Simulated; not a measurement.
# Yb2V4, a composed functional: a self-consistent calculation at fixed positions

Program: an electronic-structure code (development build), plane waves with its own PAW datasets. The cell is a slab in vacuum. It was generated, and needn't be a real material.

## Input

Lengths are in Å, energies in eV and positions fractional. Keys for the starting density, mixing and convergence are left out.

```yaml
crystal:
  lattice:
    - [5.074217, 0.0, 0.0]
    - [-0.078154, -4.810832, 0.0]
    - [0.0, 0.0, 20.485262]
  atoms:
    - { symbol: Yb, position: [0.936317, 0.003751, 0.038771] }
    - { symbol: Yb, position: [0.427605, 0.015188, 0.243669] }
    - { symbol: V, position: [0.947106, 0.496608, 0.168492] }
    - { symbol: V, position: [0.433193, 0.565916, 0.391892] }
    - { symbol: V, position: [0.409456, 0.48693, 0.105959] }
    - { symbol: V, position: [0.9497, 0.542345, 0.32608] }
kpoints:
  mp_grid: { grid: [4, 4, 1], shift: [0.0, 0.0, 0.0] }
magnetization:
  spin_polarized: false
scf:
  occupations: { method: fermi_dirac }
  lower_state_search: standard
hamiltonian:
  pseudopotentials: { kind: paw }
  xc: { exchange: r2scan, correlation: pbesol }
basis:
  ecutwfc: 500
```

## Result

- Free energy: -39300.5712 eV per cell, -6550.0952 eV per atom (its zero depends on the PAW datasets)
- Energy extrapolated to zero smearing: -39300.2299 eV per cell
- Valence electrons: 100
- k-points at the start of the run: 10
- Spin: not polarised

Electrons near each atom are the smooth valence density's integral over a sphere (radii in Å: Yb 1.40, V 1.40). The spheres may overlap, only waves up to 11 Å⁻¹ are summed, and the values aren't ionic charges.

| Atom | Electrons |
|---|---|
| Yb 1 | 21.85 |
| Yb 2 | 21.79 |
| V 3 | 11.59 |
| V 4 | 11.57 |
| V 5 | 11.60 |
| V 6 | 11.54 |

Long-wave Fourier components of the smooth valence density, as its integral over the cell times exp(-iG·r), in electrons:

| h k l | d, Å | Re | Im |
|---|---|---|---|
| 0 0 1 | 20.485 | 24.5 | -68.1 |
| 0 0 2 | 10.243 | -10.8 | -13.1 |
| 0 0 3 | 6.828 | 14.0 | -12.2 |
| 0 0 4 | 5.121 | 3.15 | -15.1 |
| 1 0 0 | 5.074 | 2.10 | -4.46 |
| 1 0 1 | 4.925 | 10.5 | 13.6 |
| 1 0 -1 | 4.925 | 25.2 | -1.23 |
| 0 1 0 | 4.811 | -1.27 | 3.53 |
| 0 1 1 | 4.683 | 21.0 | 0.32 |
| 0 1 -1 | 4.683 | 16.3 | -12.0 |
| 1 0 2 | 4.546 | 20.8 | 1.41 |
| 1 0 -2 | 4.546 | 17.1 | 18.0 |
| 0 1 2 | 4.354 | -2.95 | -8.61 |
| 0 1 -2 | 4.354 | 12.2 | 9.79 |

This state isn't known to be the ground state.
